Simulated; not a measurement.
# Cd2Mo6Os2Zn6, r2SCAN: a self-consistent calculation at fixed positions

Program: an electronic-structure code (development build), plane waves with its own PAW datasets. The cell is a stack of two films. It was generated, and needn't be a real material.

## Input

Lengths are in Å, energies in eV and positions fractional. Keys for the starting density, mixing and convergence are left out.

```yaml
crystal:
  lattice:
    - [5.0895, -0.021545, 0.034494]
    - [-0.021545, 5.047051, -0.005538]
    - [0.108824, -0.01747, 15.853827]
  atoms:
    - { symbol: Cd, position: [0.685161, 0.406983, 0.250109] }
    - { symbol: Cd, position: [0.665075, 0.396797, 0.596012] }
    - { symbol: Mo, position: [0.152834, 0.368451, 0.094872] }
    - { symbol: Mo, position: [0.194088, 0.411158, 0.424044] }
    - { symbol: Mo, position: [0.655752, 0.936561, 0.078383] }
    - { symbol: Mo, position: [0.696105, 0.861012, 0.413246] }
    - { symbol: Mo, position: [0.148857, 0.902522, 0.232978] }
    - { symbol: Mo, position: [0.194345, 0.878086, 0.583321] }
    - { symbol: Os, position: [0.825176, 0.9264, 0.737828] }
    - { symbol: Os, position: [0.444384, 0.399005, 0.877765] }
    - { symbol: Zn, position: [0.152901, 0.936625, 0.883775] }
    - { symbol: Zn, position: [0.387643, 0.687037, 0.717467] }
    - { symbol: Zn, position: [0.591813, 0.940765, 0.886804] }
    - { symbol: Zn, position: [0.370842, 0.132607, 0.734581] }
    - { symbol: Zn, position: [0.887515, 0.477369, 0.941918] }
    - { symbol: Zn, position: [0.897471, 0.397515, 0.811849] }
kpoints:
  mp_grid: { grid: [4, 4, 2], shift: [0.5, 0.5, 0.5] }
magnetization:
  spin_polarized: false
scf:
  occupations: { method: fermi_dirac }
  lower_state_search: "off"
hamiltonian:
  pseudopotentials: { kind: paw }
  xc: r2scan
basis:
  ecutwfc: 500
```

## Result

- Free energy: -89058.3696 eV per cell, -5566.1481 eV per atom (its zero depends on the PAW datasets)
- Energy extrapolated to zero smearing: -89058.0642 eV per cell
- Valence electrons: 228
- k-points at the start of the run: 16
- Spin: not polarised

Electrons near each atom are the smooth valence density's integral over a sphere (radii in Å: Cd 1.40, Mo 1.40, Os 1.40, Zn 1.40). The spheres may overlap, only waves up to 11 Å⁻¹ are summed, and the values aren't ionic charges.

| Atom | Electrons |
|---|---|
| Cd 1 | 18.48 |
| Cd 2 | 18.50 |
| Mo 3 | 11.95 |
| Mo 4 | 11.89 |
| Mo 5 | 11.93 |
| Mo 6 | 11.90 |
| Mo 7 | 11.90 |
| Mo 8 | 12.04 |
| Os 9 | 14.62 |
| Os 10 | 14.70 |
| Zn 11 | 11.23 |
| Zn 12 | 11.48 |
| Zn 13 | 11.54 |
| Zn 14 | 11.47 |
| Zn 15 | 11.46 |
| Zn 16 | 11.51 |

Long-wave Fourier components of the smooth valence density, as its integral over the cell times exp(-iG·r), in electrons:

| h k l | d, Å | Re | Im |
|---|---|---|---|
| 0 0 1 | 15.853 | 12.7 | 37.8 |
| 0 0 2 | 7.926 | -25.4 | 11.6 |
| 0 0 3 | 5.284 | -15.0 | 12.4 |
| 1 0 0 | 5.089 | -12.7 | 14.3 |
| 0 1 0 | 5.047 | -5.65 | -6.89 |
| 1 0 1 | 4.865 | 8.68 | -10.4 |
| 1 0 -1 | 4.826 | 2.48 | 13.2 |
| 0 1 -1 | 4.812 | 6.71 | -17.5 |
| 0 1 1 | 4.806 | 0.91 | 2.69 |
| 1 0 2 | 4.309 | 3.56 | -0.99 |
| 0 1 -2 | 4.261 | -8.06 | 4.37 |
| 1 0 -2 | 4.256 | 8.33 | -6.20 |
| 0 1 2 | 4.253 | -8.28 | -3.17 |
| 0 0 4 | 3.963 | -14.1 | 6.55 |

This state isn't known to be the ground state.
